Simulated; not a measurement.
# H4Dy2, r2SCAN: a self-consistent calculation at fixed positions

Program: an electronic-structure code (development build), plane waves with its own PAW datasets. The cell is a known structure type with other elements put in, at an estimated volume. It was generated, and needn't be a real material.

## Input

Lengths are in Å, energies in eV and positions fractional. Keys for the starting density, mixing and convergence are left out.

```yaml
crystal:
  lattice:
    - [0.0, 2.76284228, 2.76284228]
    - [2.76284228, 0.0, 2.76284228]
    - [5.52568457, 5.52568457, 0.0]
  atoms:
    - { symbol: H, position: [0.25, 0.25, 0.125] }
    - { symbol: H, position: [0.25, 0.25, 0.625] }
    - { symbol: H, position: [0.75, 0.75, 0.375] }
    - { symbol: H, position: [0.75, 0.75, 0.875] }
    - { symbol: Dy, position: [0.0, 0.0, 0.0], spin: 5.0 }
    - { symbol: Dy, position: [0.0, 0.0, 0.5], spin: 5.0 }
kpoints:
  mp_grid: { grid: [6, 6, 3], shift: [0.0, 0.0, 0.5] }
magnetization:
  spin_polarized: true
scf:
  occupations: { method: methfessel_paxton, width: 0.0358 }
hamiltonian:
  pseudopotentials: { kind: paw }
  xc: r2scan
basis:
  ecutwfc: 500
```

## Result

- Free energy: -21304.4216 eV per cell, -3550.7369 eV per atom (its zero depends on the PAW datasets)
- Energy extrapolated to zero smearing: -21304.4213 eV per cell
- Valence electrons: 44
- k-points at the start of the run: 56 (the crystal's symmetry wasn't imposed)
- Spin: collinear
- Total spin moment of the cell: about 9.5 μB

Electrons near each atom are the smooth valence density's integral over a sphere (radii in Å: H 0.66, Dy 1.40). The spheres may overlap, only waves up to 11 Å⁻¹ are summed, and the values aren't ionic charges. The spin moments are the program's own, from other spheres that don't overlap.

| Atom | Electrons | Spin moment, μB |
|---|---|---|
| H 1 | 0.67 | -0.01 |
| H 2 | 0.67 | -0.01 |
| H 3 | 0.67 | -0.01 |
| H 4 | 0.67 | -0.01 |
| Dy 5 | 17.68 | 4.62 |
| Dy 6 | 17.68 | 4.62 |

Long-wave Fourier components of the smooth valence density, as its integral over the cell times exp(-iG·r), in electrons:

| h k l | d, Å | Re | Im |
|---|---|---|---|
| 0 0 2 | 3.190 | 26.2 | 0.00 |
| 1 1 2 | 3.190 | 26.2 | 0.00 |
| 1 0 0 | 3.190 | 26.2 | 0.00 |
| 0 1 0 | 3.190 | 26.2 | 0.00 |
| 0 1 2 | 2.763 | 20.8 | 0.00 |
| 1 0 2 | 2.763 | 20.8 | 0.00 |
| 1 1 0 | 2.763 | 20.8 | 0.00 |
| 1 1 4 | 1.954 | 18.7 | 0.00 |
| 0 1 -2 | 1.954 | 18.7 | 0.00 |
| 1 0 -2 | 1.954 | 18.7 | 0.00 |
| 2 1 2 | 1.954 | 18.7 | 0.00 |
| 1 2 2 | 1.954 | 18.8 | 0.00 |
| 1 -1 0 | 1.954 | 18.7 | 0.00 |
| 0 1 4 | 1.666 | 13.3 | 0.00 |

This state isn't known to be the ground state. An open f shell has many self-consistent states, and a run often ends in a higher one.
